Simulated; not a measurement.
# B3La3Pt6, r2SCAN: a self-consistent calculation at fixed positions

Program: an electronic-structure code (development build), plane waves with its own PAW datasets. The cell matches entry 1511208 of the Crystallography Open Database, at 1.010 times its volume per atom.

## Input

Lengths are in Å, energies in eV and positions fractional. Keys for the starting density, mixing and convergence are left out.

```yaml
crystal:
  lattice:
    - [5.539772, 0.0, 0.0]
    - [-2.769886, 4.797588, 0.0]
    - [0.0, 0.0, 7.922932]
  atoms:
    - { symbol: B, position: [0.5, 0.0, 0.5] }
    - { symbol: B, position: [0.5, 0.5, 0.83333] }
    - { symbol: B, position: [0.0, 0.5, 0.16667] }
    - { symbol: La, position: [0.5, 0.0, 0.0] }
    - { symbol: La, position: [0.5, 0.5, 0.33333] }
    - { symbol: La, position: [0.0, 0.5, 0.66667] }
    - { symbol: Pt, position: [0.1516, 0.3032, 0.0] }
    - { symbol: Pt, position: [0.8484, 0.1516, 0.33333] }
    - { symbol: Pt, position: [0.6968, 0.8484, 0.66667] }
    - { symbol: Pt, position: [0.8484, 0.6968, 0.0] }
    - { symbol: Pt, position: [0.1516, 0.8484, 0.33333] }
    - { symbol: Pt, position: [0.3032, 0.1516, 0.66667] }
kpoints:
  mp_grid: { grid: [4, 4, 3], shift: [0.0, 0.0, 0.0] }
magnetization:
  spin_polarized: false
scf:
  occupations: { method: fermi_dirac }
  lower_state_search: "off"
hamiltonian:
  pseudopotentials: { kind: paw }
  xc: r2scan
basis:
  ecutwfc: 500
```

## Result

- Free energy: -94496.5594 eV per cell, -7874.7133 eV per atom (its zero depends on the PAW datasets)
- Energy extrapolated to zero smearing: -94496.5048 eV per cell
- Valence electrons: 150
- k-points at the start of the run: 8
- Spin: not polarised

Electrons near each atom are the smooth valence density's integral over a sphere (radii in Å: B 1.15, La 1.40, Pt 1.40). The spheres may overlap, only waves up to 11 Å⁻¹ are summed, and the values aren't ionic charges.

| Atom | Electrons |
|---|---|
| B 1 | 3.10 |
| B 2 | 3.10 |
| B 3 | 3.10 |
| La 4 | 8.24 |
| La 5 | 8.24 |
| La 6 | 8.24 |
| Pt 7 | 17.20 |
| Pt 8 | 17.21 |
| Pt 9 | 17.21 |
| Pt 10 | 17.20 |
| Pt 11 | 17.21 |
| Pt 12 | 17.21 |

Long-wave Fourier components of the smooth valence density, as its integral over the cell times exp(-iG·r), in electrons:

| h k l | d, Å | Re | Im |
|---|---|---|---|
| 1 0 0 | 4.798 | 15.0 | 0.00 |
| 1 -1 0 | 4.798 | 15.0 | 0.00 |
| 0 1 0 | 4.798 | 15.0 | 0.00 |
| 0 1 1 | 4.104 | -16.5 | 0.00 |
| 0 1 -1 | 4.104 | -16.5 | 0.00 |
| 1 0 1 | 4.104 | 8.26 | -14.3 |
| 1 0 -1 | 4.104 | 8.26 | 14.3 |
| 1 -1 1 | 4.104 | 8.26 | 14.3 |
| 1 -1 -1 | 4.104 | 8.26 | -14.3 |
| 0 1 2 | 3.055 | -9.17 | 0.00 |
| 0 1 -2 | 3.055 | -9.17 | 0.00 |
| 1 0 2 | 3.055 | 4.59 | 7.94 |
| 1 0 -2 | 3.055 | 4.59 | -7.94 |
| 1 -1 2 | 3.055 | 4.59 | -7.94 |

This state isn't known to be the ground state.
